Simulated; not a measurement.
# NdBi2O4Br, r2SCAN: a self-consistent calculation at fixed positions

Program: an electronic-structure code (development build), plane waves with its own PAW datasets. The cell is a slab in vacuum. It was generated, and needn't be a real material.

## Input

Lengths are in Å, energies in eV and positions fractional. Keys for the starting density, mixing and convergence are left out.

```yaml
crystal:
  lattice:
    - [3.934594, 0.0, 0.0]
    - [0.007889, -3.959499, 0.0]
    - [0.0, 0.0, 21.978762]
  atoms:
    - { symbol: Nd, position: [0.057258, 0.015921, 0.249892], spin: 3.0 }
    - { symbol: Bi, position: [0.526489, 0.525932, 0.139098] }
    - { symbol: Bi, position: [0.604975, 0.501214, 0.370785] }
    - { symbol: O, position: [0.081994, 0.532886, 0.186074] }
    - { symbol: O, position: [0.550663, 0.999907, 0.185873] }
    - { symbol: O, position: [0.070669, 0.49883, 0.322551] }
    - { symbol: O, position: [0.589532, 0.043746, 0.327705] }
    - { symbol: Br, position: [0.009358, 0.990382, 0.045866] }
kpoints:
  mp_grid: { grid: [5, 5, 1], shift: [0.5, 0.0, 0.0] }
magnetization:
  spin_polarized: true
scf:
  occupations: { method: fermi_dirac, width: 0.0308 }
hamiltonian:
  pseudopotentials: { kind: paw }
  xc: r2scan
basis:
  ecutwfc: 500
```

## Result

- Free energy: -37239.1113 eV per cell, -4654.8889 eV per atom (its zero depends on the PAW datasets)
- Energy extrapolated to zero smearing: -37239.1088 eV per cell
- Valence electrons: 75
- k-points at the start of the run: 13
- Spin: collinear
- Total spin moment of the cell: about 2.8 μB

Electrons near each atom are the smooth valence density's integral over a sphere (radii in Å: Nd 1.40, Bi 1.40, O 0.95, Br 1.40). The spheres may overlap, only waves up to 11 Å⁻¹ are summed, and the values aren't ionic charges. The spin moments are the program's own, from other spheres that don't overlap.

| Atom | Electrons | Spin moment, μB |
|---|---|---|
| Nd 1 | 11.46 | 2.92 |
| Bi 2 | 12.78 | 0.00 |
| Bi 3 | 12.85 | 0.00 |
| O 4 | 5.78 | -0.02 |
| O 5 | 5.75 | -0.02 |
| O 6 | 5.70 | -0.01 |
| O 7 | 5.72 | -0.01 |
| Br 8 | 5.99 | -0.15 |

Long-wave Fourier components of the smooth valence density, as its integral over the cell times exp(-iG·r), in electrons:

| h k l | d, Å | Re | Im |
|---|---|---|---|
| 0 0 1 | 21.979 | 5.33 | -59.3 |
| 0 0 2 | 10.989 | -25.8 | -2.35 |
| 0 0 3 | 7.326 | 3.27 | -1.74 |
| 0 0 4 | 5.495 | -14.0 | -1.55 |
| 0 0 5 | 4.396 | 5.73 | 16.6 |
| 0 1 0 | 3.959 | -6.79 | 0.71 |
| 1 0 0 | 3.935 | -5.28 | 4.00 |
| 0 1 1 | 3.897 | 4.81 | 7.10 |
| 0 1 -1 | 3.897 | 4.42 | -2.58 |
| 1 0 1 | 3.873 | 5.09 | -0.21 |
| 1 0 -1 | 3.873 | 0.95 | -7.74 |
| 0 1 2 | 3.725 | 0.87 | -1.70 |
| 0 1 -2 | 3.725 | -6.01 | 3.39 |
| 1 0 2 | 3.704 | -8.12 | 2.48 |

This state isn't known to be the ground state. An open f shell has many self-consistent states, and a run often ends in a higher one.
